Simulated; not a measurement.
# Pt6S8Cs4, a composed functional: a self-consistent calculation at fixed positions

Program: an electronic-structure code (development build), plane waves with its own PAW datasets. The cell is a crystal's, with a point defect. It was generated, and needn't be a real material.

## Input

Lengths are in Å, energies in eV and positions fractional. Keys for the starting density, mixing and convergence are left out.

```yaml
crystal:
  lattice:
    - [-0.006125, -6.701899, 3.152922]
    - [5.335385, 0.000459, 3.143489]
    - [-5.372653, 6.718363, 6.351294]
  atoms:
    - { symbol: Pt, position: [0.989069, 0.01631, 0.999084] }
    - { symbol: Pt, position: [0.508125, 0.504878, 0.509278] }
    - { symbol: S, position: [0.24645, 0.798091, 0.474053] }
    - { symbol: S, position: [0.740092, 0.318773, 0.977678] }
    - { symbol: S, position: [0.25729, 0.691448, 0.030943] }
    - { symbol: Pt, position: [0.751914, 0.191388, 0.53115] }
    - { symbol: S, position: [0.112105, 0.190341, 0.859045] }
    - { symbol: S, position: [0.592078, 0.697356, 0.359495] }
    - { symbol: S, position: [0.405604, 0.313046, 0.631647] }
    - { symbol: S, position: [0.923306, 0.798832, 0.134519] }
    - { symbol: Pt, position: [0.996707, 0.504488, 0.98941] }
    - { symbol: Pt, position: [0.496104, 0.012132, 0.501132] }
    - { symbol: Pt, position: [0.251308, 0.740913, 0.245645] }
    - { symbol: S, position: [0.760487, 0.257313, 0.755767] }
    - { symbol: Cs, position: [0.476995, 0.174888, 0.168836] }
    - { symbol: Cs, position: [0.989433, 0.671495, 0.66694] }
    - { symbol: Cs, position: [0.014361, 0.345801, 0.337797] }
    - { symbol: Cs, position: [0.504342, 0.833497, 0.820565] }
kpoints:
  mp_grid: { grid: [3, 3, 2], shift: [0.5, 0.5, 0.0] }
magnetization:
  spin_polarized: false
scf:
  occupations: { method: cold, width: 0.1009 }
  lower_state_search: "off"
hamiltonian:
  pseudopotentials: { kind: paw }
  xc: { exchange: r2scan, correlation: pbesol }
basis:
  ecutwfc: 500
```

## Result

- Free energy: -105364.7626 eV per cell, -5853.5979 eV per atom (its zero depends on the PAW datasets)
- Energy extrapolated to zero smearing: -105364.7626 eV per cell
- Valence electrons: 192
- k-points at the start of the run: 10
- Spin: not polarised

Electrons near each atom are the smooth valence density's integral over a sphere (radii in Å: Pt 1.40, S 1.32, Cs 1.40). The spheres may overlap, only waves up to 11 Å⁻¹ are summed, and the values aren't ionic charges.

| Atom | Electrons |
|---|---|
| Pt 1 | 17.16 |
| Pt 2 | 17.41 |
| S 3 | 5.53 |
| S 4 | 5.50 |
| S 5 | 5.56 |
| Pt 6 | 17.39 |
| S 7 | 5.42 |
| S 8 | 5.49 |
| S 9 | 5.58 |
| S 10 | 5.63 |
| Pt 11 | 17.19 |
| Pt 12 | 17.32 |
| Pt 13 | 17.21 |
| S 14 | 5.31 |
| Cs 15 | 6.70 |
| Cs 16 | 6.70 |
| Cs 17 | 6.70 |
| Cs 18 | 6.70 |

Long-wave Fourier components of the smooth valence density, as the integral over the cell of the density times exp(-iG·r), in electrons:

| h k l | d, Å | Re | Im |
|---|---|---|---|
| 0 0 1 | 10.124 | -11.6 | -6.78 |
| 1 0 0 | 6.908 | -0.21 | -0.15 |
| 1 0 -1 | 6.706 | 81.5 | -11.0 |
| 0 1 0 | 6.033 | 1.29 | -0.51 |
| 0 1 -1 | 5.346 | -19.8 | 8.53 |
| 1 1 -1 | 5.090 | -9.69 | 4.53 |
| 0 0 2 | 5.062 | 51.6 | -5.40 |
| 1 0 1 | 5.051 | 38.6 | -9.81 |
| 0 1 1 | 5.033 | 18.8 | 9.90 |
| 1 1 0 | 5.028 | 28.5 | 3.61 |
| 1 0 -2 | 4.821 | -2.51 | 17.9 |
| 1 1 -2 | 4.183 | -19.9 | 11.6 |
| 1 -1 0 | 4.178 | -36.6 | 3.24 |
| 1 1 1 | 4.081 | -7.22 | -11.6 |

This state isn't known to be the ground state.
